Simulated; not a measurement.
# Na4Cl4, RPBE: a self-consistent calculation at fixed positions

Program: an electronic-structure code (development build), plane waves with its own PAW datasets. The cell is strained, with displaced atoms. It was generated, and needn't be a real material.

## Input

Lengths are in Å, energies in eV and positions fractional. Keys for the starting density, mixing and convergence are left out.

```yaml
crystal:
  lattice:
    - [-2.997183, 5.9056, 3.006229]
    - [3.041872, -2.850537, 5.852621]
    - [2.922556, 2.878634, 0.073706]
  atoms:
    - { symbol: Na, position: [0.003314, 0.006909, 0.069563] }
    - { symbol: Na, position: [0.961176, 0.545021, 0.495599] }
    - { symbol: Na, position: [0.468879, 0.715315, 0.817131] }
    - { symbol: Na, position: [0.494694, 0.293351, 0.269629] }
    - { symbol: Cl, position: [0.313978, 0.4395, 0.855486] }
    - { symbol: Cl, position: [0.225356, 0.904049, 0.458447] }
    - { symbol: Cl, position: [0.74862, 0.153622, 0.733419] }
    - { symbol: Cl, position: [0.770346, 0.649543, 0.093453] }
kpoints:
  mp_grid: { grid: [3, 3, 5], shift: [0.0, 0.5, 0.0] }
magnetization:
  spin_polarized: false
scf:
  occupations: { method: methfessel_paxton, width: 0.0407 }
  lower_state_search: "off"
hamiltonian:
  pseudopotentials: { kind: paw }
  xc: rpbe
basis:
  ecutwfc: 420
```

## Result

- Free energy: -10302.6308 eV per cell, -1287.8289 eV per atom (its zero depends on the PAW datasets)
- Energy extrapolated to zero smearing: -10302.6308 eV per cell
- Valence electrons: 64
- k-points at the start of the run: 23
- Spin: not polarised

Electrons near each atom are the smooth valence density's integral over a sphere (radii in Å: Na 1.40, Cl 1.28). The spheres may overlap, only waves up to 11 Å⁻¹ are summed, and the values aren't ionic charges.

| Atom | Electrons |
|---|---|
| Na 1 | 8.20 |
| Na 2 | 8.23 |
| Na 3 | 8.56 |
| Na 4 | 8.22 |
| Cl 5 | 6.35 |
| Cl 6 | 6.25 |
| Cl 7 | 6.23 |
| Cl 8 | 6.28 |

Long-wave Fourier components of the smooth valence density, as its integral over the cell times exp(-iG·r), in electrons:

| h k l | d, Å | Re | Im |
|---|---|---|---|
| 0 1 0 | 7.066 | -4.44 | 3.17 |
| 1 0 0 | 6.863 | -0.84 | 0.50 |
| 1 -1 0 | 5.430 | 4.59 | -5.30 |
| 1 1 0 | 4.536 | 8.40 | 2.25 |
| 1 0 1 | 3.937 | -2.73 | -1.69 |
| 0 0 1 | 3.919 | 3.26 | 0.88 |
| 0 1 1 | 3.563 | -1.30 | -1.24 |
| 0 2 0 | 3.533 | 2.48 | -4.88 |
| 1 -1 1 | 3.460 | -1.69 | 3.14 |
| 2 0 0 | 3.432 | 11.2 | 8.94 |
| 1 1 1 | 3.419 | 12.7 | 2.53 |
| 1 -2 0 | 3.397 | 8.74 | 1.61 |
| 2 -1 0 | 3.328 | -0.63 | -8.60 |
| 0 1 -1 | 3.306 | 10.5 | 3.80 |

This state isn't known to be the ground state.
